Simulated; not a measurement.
# Hg6S4Cl4, r2SCAN: a self-consistent calculation at fixed positions

Program: an electronic-structure code (development build), plane waves with its own PAW datasets. The cell is a known structure type with other elements put in, at an estimated volume, with no exact symmetry. It was generated, and needn't be a real material.

## Input

Lengths are in Å, energies in eV and positions fractional. Keys for the starting density, mixing and convergence are left out.

```yaml
crystal:
  lattice:
    - [-4.27458589, 4.48170985, 4.41057224]
    - [4.37997428, -4.4595058, 4.49375657]
    - [4.34217549, 4.5270954, -4.38836718]
  atoms:
    - { symbol: Hg, position: [0.259642, 0.56446, 0.311809] }
    - { symbol: Hg, position: [0.745485, 0.938394, 0.201583] }
    - { symbol: Hg, position: [0.320264, 0.245725, 0.559142] }
    - { symbol: Hg, position: [0.201765, 0.760675, 0.951719] }
    - { symbol: Hg, position: [0.564043, 0.313472, 0.259167] }
    - { symbol: Hg, position: [0.961865, 0.185166, 0.760495] }
    - { symbol: S, position: [0.530748, 0.529055, 0.535677] }
    - { symbol: S, position: [0.5102, 0.012271, 0.962699] }
    - { symbol: S, position: [0.959861, 0.496611, 0.999367] }
    - { symbol: S, position: [0.984545, 0.954258, 0.49742] }
    - { symbol: Cl, position: [0.027783, 0.028825, 0.031076] }
    - { symbol: Cl, position: [0.507389, 0.012505, 0.490552] }
    - { symbol: Cl, position: [0.471064, 0.495604, 0.997038] }
    - { symbol: Cl, position: [0.001636, 0.492341, 0.511215] }
kpoints:
  mp_grid: { grid: [3, 3, 3], shift: [0.0, 0.0, 0.5] }
magnetization:
  spin_polarized: false
scf:
  occupations: { method: fermi_dirac, width: 0.0923 }
  lower_state_search: "off"
hamiltonian:
  pseudopotentials: { kind: paw }
  xc: r2scan
basis:
  ecutwfc: 500
```

## Result

- Free energy: -90931.3003 eV per cell, -6495.0929 eV per atom (its zero depends on the PAW datasets)
- Energy extrapolated to zero smearing: -90931.3003 eV per cell
- Valence electrons: 172
- k-points at the start of the run: 14
- Spin: not polarised

Electrons near each atom are the smooth valence density's integral over a sphere (radii in Å: Hg 1.40, S 1.32, Cl 1.28). The spheres may overlap, only waves up to 11 Å⁻¹ are summed, and the values aren't ionic charges.

| Atom | Electrons |
|---|---|
| Hg 1 | 18.55 |
| Hg 2 | 18.57 |
| Hg 3 | 18.57 |
| Hg 4 | 18.54 |
| Hg 5 | 18.65 |
| Hg 6 | 18.68 |
| S 7 | 5.46 |
| S 8 | 5.30 |
| S 9 | 5.28 |
| S 10 | 5.44 |
| Cl 11 | 6.21 |
| Cl 12 | 6.21 |
| Cl 13 | 6.20 |
| Cl 14 | 6.20 |

Long-wave Fourier components of the smooth valence density, as the integral over the cell of the density times exp(-iG·r), in electrons:

| h k l | d, Å | Re | Im |
|---|---|---|---|
| 1 0 0 | 6.347 | -2.95 | -20.7 |
| 0 1 -1 | 6.317 | -1.30 | 17.6 |
| 0 0 1 | 6.313 | -0.96 | -20.3 |
| 0 1 0 | 6.305 | 1.64 | -19.1 |
| 1 -1 0 | 6.218 | 2.35 | 17.4 |
| 1 0 -1 | 6.156 | 0.41 | -22.3 |
| 1 -1 1 | 4.504 | -18.1 | 4.42 |
| 1 1 -1 | 4.451 | -18.7 | -2.60 |
| 1 -1 -1 | 4.360 | -19.5 | 0.46 |
| 1 0 1 | 3.690 | 22.5 | 32.5 |
| 1 1 0 | 3.674 | 19.7 | 33.0 |
| 0 1 -2 | 3.648 | 14.2 | 32.7 |
| 0 2 -1 | 3.643 | -20.7 | 33.4 |
| 0 1 1 | 3.641 | 20.8 | 33.7 |

This state isn't known to be the ground state.
